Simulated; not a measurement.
# Te2I2Bi2Lu2H4, r2SCAN: a self-consistent calculation at fixed positions

Program: an electronic-structure code (development build), plane waves with its own PAW datasets. The cell is a stack of two films. It was generated, and needn't be a real material.

## Input

Lengths are in Å, energies in eV and positions fractional. Keys for the starting density, mixing and convergence are left out.

```yaml
crystal:
  lattice:
    - [4.080399, -0.07058, -0.009002]
    - [1.979076, 3.506083, -0.032628]
    - [-0.049623, -0.179032, 22.356287]
  atoms:
    - { symbol: Te, position: [0.671744, 0.101136, 0.321154] }
    - { symbol: Te, position: [0.657574, 0.110602, 0.702788] }
    - { symbol: I, position: [0.991331, 0.431475, 0.05777] }
    - { symbol: I, position: [0.993733, 0.441805, 0.43709] }
    - { symbol: Bi, position: [0.326405, 0.785867, 0.16366] }
    - { symbol: Bi, position: [0.321228, 0.770169, 0.545994] }
    - { symbol: Lu, position: [0.845562, 0.12404, 0.861627] }
    - { symbol: Lu, position: [0.177906, 0.469473, 0.968404] }
    - { symbol: H, position: [0.841203, 0.132791, 0.779797] }
    - { symbol: H, position: [0.155347, 0.470662, 0.891862] }
    - { symbol: H, position: [0.489609, 0.798591, 0.836426] }
    - { symbol: H, position: [0.839998, 0.125751, 0.94428] }
kpoints:
  mp_grid: { grid: [5, 5, 1], shift: [0.5, 0.5, 0.5] }
magnetization:
  spin_polarized: false
scf:
  occupations: { method: fermi_dirac }
  lower_state_search: "off"
hamiltonian:
  pseudopotentials: { kind: paw }
  xc: r2scan
basis:
  ecutwfc: 500
```

## Result

- Free energy: -83412.6595 eV per cell, -6951.0550 eV per atom (its zero depends on the PAW datasets)
- Energy extrapolated to zero smearing: -83412.5477 eV per cell
- Valence electrons: 150
- k-points at the start of the run: 13
- Spin: not polarised

Electrons near each atom are the smooth valence density's integral over a sphere (radii in Å: Te 1.40, I 1.40, Bi 1.40, Lu 1.40, H 0.66). The spheres may overlap, only waves up to 11 Å⁻¹ are summed, and the values aren't ionic charges.

| Atom | Electrons |
|---|---|
| Te 1 | 13.81 |
| Te 2 | 13.88 |
| I 3 | 15.57 |
| I 4 | 14.97 |
| Bi 5 | 12.60 |
| Bi 6 | 12.56 |
| Lu 7 | 22.86 |
| Lu 8 | 23.53 |
| H 9 | 0.70 |
| H 10 | 0.76 |
| H 11 | 0.62 |
| H 12 | 0.71 |

Long-wave Fourier components of the smooth valence density, as its integral over the cell times exp(-iG·r), in electrons:

| h k l | d, Å | Re | Im |
|---|---|---|---|
| 0 0 1 | 22.354 | 24.8 | 6.57 |
| 0 0 2 | 11.177 | 24.3 | 19.8 |
| 0 0 3 | 7.451 | 2.83 | 1.32 |
| 0 0 4 | 5.588 | -3.97 | 6.95 |
| 0 0 5 | 4.471 | -12.9 | 2.95 |
| 0 0 6 | 3.726 | 20.7 | -14.1 |
| 1 0 0 | 3.588 | 23.3 | 2.09 |
| 1 0 1 | 3.545 | 7.83 | -6.38 |
| 1 0 -1 | 3.541 | 34.0 | -11.9 |
| 0 1 0 | 3.539 | -5.90 | -21.1 |
| 0 1 -1 | 3.505 | -28.6 | -25.6 |
| 0 1 1 | 3.487 | -1.94 | 1.00 |
| 1 1 0 | 3.482 | 4.29 | 18.7 |
| 1 1 -1 | 3.447 | 9.56 | -5.48 |

This state isn't known to be the ground state.
